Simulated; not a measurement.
# NBa2, PBE: a self-consistent calculation at fixed positions

Program: an electronic-structure code (development build), plane waves with its own PAW datasets. The cell is a crystal's, with a point defect. It was generated, and needn't be a real material.

## Input

Lengths are in Å, energies in eV and positions fractional. Keys for the starting density, mixing and convergence are left out.

```yaml
crystal:
  lattice:
    - [3.89477, 0.037412, 0.004595]
    - [-1.914985, 3.378933, -0.001262]
    - [-0.013803, -2.263061, 7.007076]
  atoms:
    - { symbol: "N", position: [0.521362, 0.046834, 0.515067] }
    - { symbol: Ba, position: [0.290117, 0.524508, 0.731313] }
    - { symbol: Ba, position: [0.762329, 0.506769, 0.267558] }
kpoints:
  mp_grid: { grid: [5, 6, 3], shift: [0.5, 0.0, 0.0] }
magnetization:
  spin_polarized: false
scf:
  occupations: { method: fermi_dirac }
  lower_state_search: "off"
hamiltonian:
  pseudopotentials: { kind: paw }
  xc: pbe
basis:
  ecutwfc: 420
```

## Result

- Free energy: -12284.0569 eV per cell, -4094.6856 eV per atom (its zero depends on the PAW datasets)
- Energy extrapolated to zero smearing: -12284.0238 eV per cell
- Valence electrons: 25
- k-points at the start of the run: 46
- Spin: not polarised

Electrons near each atom are the smooth valence density's integral over a sphere (radii in Å: N 1.02, Ba 1.40). The spheres may overlap, only waves up to 11 Å⁻¹ are summed, and the values aren't ionic charges.

| Atom | Electrons |
|---|---|
| N 1 | 4.61 |
| Ba 2 | 7.45 |
| Ba 3 | 7.41 |

Long-wave Fourier components of the smooth valence density, as its integral over the cell times exp(-iG·r), in electrons:

| h k l | d, Å | Re | Im |
|---|---|---|---|
| 0 0 1 | 7.008 | -6.69 | 0.48 |
| 0 0 2 | 3.504 | -4.55 | -0.82 |
| 1 0 0 | 3.364 | -4.58 | 0.61 |
| 0 1 -1 | 3.353 | -2.44 | 0.66 |
| 1 -1 0 | 3.308 | -3.56 | -0.62 |
| 1 0 -1 | 3.239 | -3.82 | 1.12 |
| 0 1 0 | 3.233 | -4.20 | -0.30 |
| 1 -1 1 | 3.194 | -3.93 | 0.73 |
| 1 0 1 | 2.862 | 9.55 | -1.80 |
| 0 1 -2 | 2.852 | 9.36 | -0.99 |
| 1 -1 -1 | 2.823 | 9.30 | 0.44 |
| 1 0 -2 | 2.644 | -1.44 | -0.44 |
| 0 1 1 | 2.643 | -2.55 | 1.13 |
| 1 -1 2 | 2.623 | -2.02 | 0.03 |

This state isn't known to be the ground state.
